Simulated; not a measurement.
# YbMn2Sb2, a composed functional: a self-consistent calculation at fixed positions

Program: an electronic-structure code (development build), plane waves with its own PAW datasets. The cell is strained, with displaced atoms. It was generated, and needn't be a real material.

## Input

Lengths are in Å, energies in eV and positions fractional. Keys for the starting density, mixing and convergence are left out.

```yaml
crystal:
  lattice:
    - [4.484889, -0.014531, 0.028905]
    - [-2.255029, 3.976923, 0.064784]
    - [0.047551, 0.150515, 7.525258]
  atoms:
    - { symbol: Yb, position: [0.984988, 0.98241, 0.027784] }
    - { symbol: Mn, position: [0.27845, 0.634183, 0.607885] }
    - { symbol: Mn, position: [0.706963, 0.404877, 0.38247] }
    - { symbol: Sb, position: [0.344168, 0.68586, 0.201064] }
    - { symbol: Sb, position: [0.67787, 0.394454, 0.725739] }
kpoints:
  mp_grid: { grid: [5, 5, 3], shift: [0.5, 0.5, 0.5] }
magnetization:
  spin_polarized: false
scf:
  occupations: { method: gaussian, width: 0.0138 }
  lower_state_search: "off"
hamiltonian:
  pseudopotentials: { kind: paw }
  xc: { exchange: { pbe: 0.68, rpbe: 0.32 }, correlation: pbe }
basis:
  ecutwfc: 420
```

## Result

- Free energy: -34570.9405 eV per cell, -6914.1881 eV per atom (its zero depends on the PAW datasets)
- Energy extrapolated to zero smearing: -34570.9398 eV per cell
- Valence electrons: 84
- k-points at the start of the run: 38
- Spin: not polarised

Electrons near each atom are the smooth valence density's integral over a sphere (radii in Å: Yb 1.40, Mn 1.40, Sb 1.40). The spheres may overlap, only waves up to 11 Å⁻¹ are summed, and the values aren't ionic charges.

| Atom | Electrons |
|---|---|
| Yb 1 | 22.05 |
| Mn 2 | 14.14 |
| Mn 3 | 14.09 |
| Sb 4 | 13.24 |
| Sb 5 | 13.22 |

Long-wave Fourier components of the smooth valence density, as its integral over the cell times exp(-iG·r), in electrons:

| h k l | d, Å | Re | Im |
|---|---|---|---|
| 0 0 1 | 7.520 | 2.59 | -4.05 |
| 0 1 0 | 3.967 | -11.9 | 7.62 |
| 1 -1 0 | 3.916 | -0.50 | -3.70 |
| 1 0 0 | 3.893 | 2.74 | 2.25 |
| 0 0 2 | 3.760 | 2.37 | -15.4 |
| 0 1 1 | 3.568 | 36.2 | -1.76 |
| 1 0 1 | 3.502 | 18.0 | -2.96 |
| 1 -1 -1 | 3.485 | 19.4 | 6.63 |
| 1 -1 1 | 3.461 | 28.8 | 2.76 |
| 0 1 -1 | 3.452 | 24.4 | 9.34 |
| 1 0 -1 | 3.414 | 21.9 | -0.27 |
| 0 1 2 | 2.785 | 37.6 | -1.91 |
| 1 0 2 | 2.747 | 1.16 | -3.74 |
| 1 -1 -2 | 2.724 | 0.14 | 2.01 |

This state isn't known to be the ground state.
